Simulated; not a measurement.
# O9BaTa2Bi2, a composed functional: a self-consistent calculation at fixed positions

Program: an electronic-structure code (development build), plane waves with its own PAW datasets. The cell is a known structure type with other elements put in, at an estimated volume, with no exact symmetry. It was generated, and needn't be a real material.

## Input

Lengths are in Å, energies in eV and positions fractional. Keys for the starting density, mixing and convergence are left out.

```yaml
crystal:
  lattice:
    - [0.03298684, 3.99062301, 0.02142298]
    - [4.01077271, 0.03298684, 0.03668627]
    - [1.90234813, 1.94200539, -13.14061515]
  atoms:
    - { symbol: O, position: [0.345497, 0.343444, 0.320261] }
    - { symbol: O, position: [0.663759, 0.658449, 0.679513] }
    - { symbol: Ba, position: [0.998934, 0.986222, 0.000405] }
    - { symbol: Ta, position: [0.414399, 0.414167, 0.175778] }
    - { symbol: Ta, position: [0.599505, 0.586928, 0.828682] }
    - { symbol: O, position: [0.504379, 0.510886, 0.001052] }
    - { symbol: O, position: [0.751146, 0.249368, 0.501034] }
    - { symbol: O, position: [0.245563, 0.757966, 0.499553] }
    - { symbol: O, position: [0.9213, 0.421986, 0.165924] }
    - { symbol: O, position: [0.424597, 0.926421, 0.156075] }
    - { symbol: O, position: [0.076809, 0.581435, 0.839432] }
    - { symbol: O, position: [0.595301, 0.079502, 0.842645] }
    - { symbol: Bi, position: [0.205825, 0.207369, 0.59445] }
    - { symbol: Bi, position: [0.795085, 0.80358, 0.400049] }
kpoints:
  mp_grid: { grid: [5, 5, 2], shift: [0.5, 0.0, 0.0] }
magnetization:
  spin_polarized: false
scf:
  occupations: { method: methfessel_paxton, width: 0.0648 }
  lower_state_search: "off"
hamiltonian:
  pseudopotentials: { kind: paw }
  xc: { exchange: { pbe: 0.74, rpw86: 0.26 }, correlation: pbe }
basis:
  ecutwfc: 420
```

## Result

- Free energy: -55834.4161 eV per cell, -3988.1726 eV per atom (its zero depends on the PAW datasets)
- Energy extrapolated to zero smearing: -55834.4161 eV per cell
- Valence electrons: 120
- k-points at the start of the run: 26
- Spin: not polarised

Electrons near each atom are the smooth valence density's integral over a sphere (radii in Å: O 0.95, Ba 1.40, Ta 1.40, Bi 1.40). The spheres may overlap, only waves up to 11 Å⁻¹ are summed, and the values aren't ionic charges.

| Atom | Electrons |
|---|---|
| O 1 | 5.64 |
| O 2 | 5.60 |
| Ba 3 | 7.42 |
| Ta 4 | 11.68 |
| Ta 5 | 11.63 |
| O 6 | 5.66 |
| O 7 | 5.60 |
| O 8 | 5.60 |
| O 9 | 5.77 |
| O 10 | 5.75 |
| O 11 | 5.78 |
| O 12 | 5.76 |
| Bi 13 | 12.49 |
| Bi 14 | 12.45 |

Long-wave Fourier components of the smooth valence density, as its integral over the cell times exp(-iG·r), in electrons:

| h k l | d, Å | Re | Im |
|---|---|---|---|
| 0 0 1 | 13.168 | -0.92 | -0.67 |
| 0 0 2 | 6.584 | 4.09 | 0.59 |
| 0 0 3 | 4.389 | -22.2 | 1.36 |
| 0 1 0 | 3.975 | -13.6 | 0.61 |
| 0 1 1 | 3.954 | -13.6 | 1.11 |
| 1 0 0 | 3.951 | -13.5 | 1.56 |
| 1 0 1 | 3.939 | -14.1 | 1.72 |
| 0 1 -1 | 3.673 | -3.80 | 1.42 |
| 1 0 -1 | 3.647 | -3.29 | 0.14 |
| 0 1 2 | 3.623 | -3.25 | 0.71 |
| 1 0 2 | 3.618 | -5.94 | -0.49 |
| 0 0 4 | 3.292 | -13.5 | -0.59 |
| 0 1 -2 | 3.219 | 26.4 | 0.17 |
| 1 0 -2 | 3.197 | 25.3 | -1.47 |

This state isn't known to be the ground state.
